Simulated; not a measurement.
# Ba6N4Ge4, r2SCAN: a self-consistent calculation at fixed positions

Program: an electronic-structure code (development build), plane waves with its own PAW datasets. The cell is a slab in vacuum. It was generated, and needn't be a real material.

## Input

Lengths are in Å, energies in eV and positions fractional. Keys for the starting density, mixing and convergence are left out.

```yaml
crystal:
  lattice:
    - [3.926468, 0.0, 0.0]
    - [-0.136341, -9.501285, 0.0]
    - [0.0, 0.0, 24.42738495]
  atoms:
    - { symbol: Ba, position: [0.25664, 0.914361, 0.40273896] }
    - { symbol: Ba, position: [0.775561, 0.582083, 0.64396754] }
    - { symbol: "N", position: [0.28526, 0.738257, 0.58939903] }
    - { symbol: "N", position: [0.794867, 0.743088, 0.46323181] }
    - { symbol: "N", position: [0.208946, 0.146369, 0.34797012] }
    - { symbol: "N", position: [0.701288, 0.798101, 0.34928513] }
    - { symbol: Ge, position: [0.27718, 0.850269, 0.64880927] }
    - { symbol: Ge, position: [0.790418, 0.650044, 0.40071395] }
    - { symbol: Ge, position: [0.273113, 0.203405, 0.50263803] }
    - { symbol: Ge, position: [0.782719, 0.293019, 0.54429524] }
    - { symbol: Ba, position: [0.290684, 0.216137, 0.65202988] }
    - { symbol: Ba, position: [0.730798, 0.29095, 0.4002684] }
    - { symbol: Ba, position: [0.267998, 0.597887, 0.50701499] }
    - { symbol: Ba, position: [0.79053, 0.90987, 0.55014347] }
kpoints:
  mp_grid: { grid: [5, 2, 1], shift: [0.0, 0.5, 0.0] }
magnetization:
  spin_polarized: false
scf:
  occupations: { method: fermi_dirac }
  lower_state_search: "off"
hamiltonian:
  pseudopotentials: { kind: paw }
  xc: r2scan
efield:
  axis: 3
  dipole_correction: true
  amplitude: 0.085
basis:
  ecutwfc: 500
```

## Result

- Free energy: -54537.5360 eV per cell, -3895.5383 eV per atom (its zero depends on the PAW datasets)
- Energy extrapolated to zero smearing: -54537.3041 eV per cell
- Valence electrons: 136
- k-points at the start of the run: 5
- Spin: not polarised

Electrons near each atom are the smooth valence density's integral over a sphere (radii in Å: Ba 1.40, N 1.02, Ge 1.40). The spheres may overlap, only waves up to 11 Å⁻¹ are summed, and the values aren't ionic charges.

| Atom | Electrons |
|---|---|
| Ba 1 | 7.50 |
| Ba 2 | 7.44 |
| N 3 | 4.96 |
| N 4 | 4.95 |
| N 5 | 4.42 |
| N 6 | 4.59 |
| Ge 7 | 13.30 |
| Ge 8 | 13.64 |
| Ge 9 | 13.09 |
| Ge 10 | 13.10 |
| Ba 11 | 7.38 |
| Ba 12 | 7.40 |
| Ba 13 | 7.54 |
| Ba 14 | 7.49 |

Long-wave Fourier components of the smooth valence density, as its integral over the cell times exp(-iG·r), in electrons:

| h k l | d, Å | Re | Im |
|---|---|---|---|
| 0 0 1 | 24.427 | -108 | 8.17 |
| 0 0 2 | 12.214 | 46.2 | -7.22 |
| 0 1 0 | 9.501 | 4.15 | 8.16 |
| 0 1 1 | 8.855 | -1.53 | -2.61 |
| 0 1 -1 | 8.855 | -1.39 | -4.11 |
| 0 0 3 | 8.143 | 7.48 | -0.87 |
| 0 1 2 | 7.499 | -6.64 | -10.2 |
| 0 1 -2 | 7.499 | -1.47 | -5.94 |
| 0 1 3 | 6.183 | 15.3 | 22.7 |
| 0 1 -3 | 6.183 | -1.33 | 15.7 |
| 0 0 4 | 6.107 | -23.9 | 5.40 |
| 0 1 4 | 5.137 | -18.4 | -27.1 |
| 0 1 -4 | 5.137 | 10.4 | -20.3 |
| 0 0 5 | 4.886 | 7.56 | 1.32 |

This state isn't known to be the ground state.
